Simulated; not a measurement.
# IAs4O5K, a composed functional: a self-consistent calculation at fixed positions

Program: an electronic-structure code (development build), plane waves with its own PAW datasets. The cell is a crystal's, with a point defect. It was generated, and needn't be a real material.

## Input

Lengths are in Å, energies in eV and positions fractional. Keys for the starting density, mixing and convergence are left out.

```yaml
crystal:
  lattice:
    - [2.638195, 4.563744, -0.050555]
    - [-2.671622, 4.583042, -0.12256]
    - [0.125115, -0.173667, 9.114743]
  atoms:
    - { symbol: I, position: [0.008916, 0.990634, 0.999779] }
    - { symbol: As, position: [0.307678, 0.378914, 0.19543] }
    - { symbol: As, position: [0.688032, 0.658624, 0.209036] }
    - { symbol: As, position: [0.347368, 0.343008, 0.795417] }
    - { symbol: As, position: [0.658686, 0.692216, 0.786331] }
    - { symbol: O, position: [0.510871, 0.506799, 0.313156] }
    - { symbol: O, position: [0.521752, 0.973664, 0.318454] }
    - { symbol: O, position: [0.005755, 0.491865, 0.685334] }
    - { symbol: O, position: [0.506144, 0.995568, 0.650173] }
    - { symbol: O, position: [0.469329, 0.527135, 0.667302] }
    - { symbol: K, position: [0.020478, 0.994156, 0.500202] }
kpoints:
  mp_grid: { grid: [4, 4, 2], shift: [0.5, 0.0, 0.0] }
magnetization:
  spin_polarized: false
scf:
  occupations: { method: methfessel_paxton, width: 0.2713 }
  lower_state_search: "off"
hamiltonian:
  pseudopotentials: { kind: paw }
  xc: { exchange: b88, correlation: lyp }
basis:
  ecutwfc: 420
```

## Result

- Free energy: -31386.5247 eV per cell, -2853.3204 eV per atom (its zero depends on the PAW datasets)
- Energy extrapolated to zero smearing: -31386.5254 eV per cell
- Valence electrons: 116
- k-points at the start of the run: 16
- Spin: not polarised

Electrons near each atom are the smooth valence density's integral over a sphere (radii in Å: I 1.40, As 1.40, O 0.95, K 1.40). The spheres may overlap, only waves up to 11 Å⁻¹ are summed, and the values aren't ionic charges.

| Atom | Electrons |
|---|---|
| I 1 | 15.11 |
| As 2 | 14.04 |
| As 3 | 14.80 |
| As 4 | 14.42 |
| As 5 | 14.57 |
| O 6 | 5.74 |
| O 7 | 5.68 |
| O 8 | 5.72 |
| O 9 | 5.60 |
| O 10 | 5.67 |
| K 11 | 7.79 |

Long-wave Fourier components of the smooth valence density, as its integral over the cell times exp(-iG·r), in electrons:

| h k l | d, Å | Re | Im |
|---|---|---|---|
| 0 0 1 | 9.107 | 9.83 | 4.78 |
| 0 1 0 | 4.604 | -11.7 | 5.98 |
| 1 0 0 | 4.577 | -18.5 | -1.38 |
| 1 1 0 | 4.571 | -8.78 | 1.53 |
| 0 0 2 | 4.554 | -35.9 | -7.54 |
| 0 1 -1 | 4.181 | -0.54 | 0.03 |
| 1 1 -1 | 4.149 | 4.07 | 7.39 |
| 1 0 1 | 4.097 | 9.70 | -0.06 |
| 1 0 -1 | 4.083 | 6.43 | -2.38 |
| 0 1 1 | 4.040 | 1.25 | -1.63 |
| 1 1 1 | 4.025 | 1.81 | -1.50 |
| 0 1 -2 | 3.308 | 39.8 | -9.68 |
| 1 1 -2 | 3.289 | 34.7 | -4.96 |
| 1 0 2 | 3.236 | 36.9 | -6.28 |

This state isn't known to be the ground state.
